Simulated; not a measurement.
# Sn2O6Li4, r2SCAN: a self-consistent calculation at fixed positions

Program: an electronic-structure code (development build), plane waves with its own PAW datasets. The cell is a known structure type with other elements put in, then strained and with its atoms displaced. It was generated, and needn't be a real material.

## Input

Lengths are in Å, energies in eV and positions fractional. Keys for the starting density, mixing and convergence are left out.

```yaml
crystal:
  lattice:
    - [-0.033262, 5.394734, 0.048224]
    - [5.033051, -2.726599, 0.047523]
    - [-0.072022, -0.042611, -4.958924]
  atoms:
    - { symbol: Sn, position: [0.16694, 0.970932, 0.535044] }
    - { symbol: Sn, position: [0.851342, 0.030069, 0.037109] }
    - { symbol: O, position: [0.152775, 0.005991, 0.148956] }
    - { symbol: O, position: [0.872902, 0.991735, 0.610886] }
    - { symbol: Li, position: [0.534812, 0.333629, 0.929327] }
    - { symbol: Li, position: [0.494868, 0.660163, 0.491008] }
    - { symbol: Li, position: [0.132345, 0.607344, 0.997681] }
    - { symbol: Li, position: [0.778585, 0.356685, 0.504722] }
    - { symbol: O, position: [0.486924, 0.293339, 0.579917] }
    - { symbol: O, position: [0.529408, 0.659004, 0.108843] }
    - { symbol: O, position: [0.20013, 0.705106, 0.55363] }
    - { symbol: O, position: [0.868589, 0.334154, 0.103079] }
kpoints:
  mp_grid: { grid: [4, 4, 4], shift: [0.5, 0.5, 0.0] }
magnetization:
  spin_polarized: false
scf:
  occupations: { method: methfessel_paxton, width: 0.0145 }
  lower_state_search: "off"
hamiltonian:
  pseudopotentials: { kind: paw }
  xc: r2scan
basis:
  ecutwfc: 500
```

## Result

- Free energy: -16309.3406 eV per cell, -1359.1117 eV per atom (its zero depends on the PAW datasets)
- Energy extrapolated to zero smearing: -16309.3406 eV per cell
- Valence electrons: 76
- k-points at the start of the run: 32
- Spin: not polarised

Electrons near each atom are the smooth valence density's integral over a sphere (radii in Å: Sn 1.40, O 0.95, Li 1.40). The spheres may overlap, only waves up to 11 Å⁻¹ are summed, and the values aren't ionic charges.

| Atom | Electrons |
|---|---|
| Sn 1 | 14.82 |
| Sn 2 | 13.58 |
| O 3 | 5.95 |
| O 4 | 5.96 |
| Li 5 | 3.85 |
| Li 6 | 3.90 |
| Li 7 | 3.99 |
| Li 8 | 4.76 |
| O 9 | 5.94 |
| O 10 | 5.66 |
| O 11 | 6.04 |
| O 12 | 5.94 |

Long-wave Fourier components of the smooth valence density, as the integral over the cell of the density times exp(-iG·r), in electrons:

| h k l | d, Å | Re | Im |
|---|---|---|---|
| 0 1 0 | 5.015 | 17.7 | -0.52 |
| 0 0 1 | 4.957 | -2.65 | -2.47 |
| 1 -1 0 | 4.775 | 7.87 | -2.17 |
| 1 0 0 | 4.726 | 10.3 | -0.91 |
| 0 1 -1 | 3.577 | -3.33 | -5.30 |
| 0 1 1 | 3.475 | -2.05 | -3.63 |
| 1 0 -1 | 3.471 | 0.78 | 16.9 |
| 1 -1 -1 | 3.442 | -3.40 | 17.1 |
| 1 -1 1 | 3.436 | 5.68 | 16.6 |
| 1 0 1 | 3.372 | 5.00 | 12.8 |
| 1 -2 0 | 2.857 | 22.2 | -2.49 |
| 1 1 0 | 2.826 | 26.9 | -2.20 |
| 2 -1 0 | 2.697 | -21.1 | 4.20 |
| 0 2 0 | 2.507 | 8.56 | -0.12 |

This state isn't known to be the ground state.
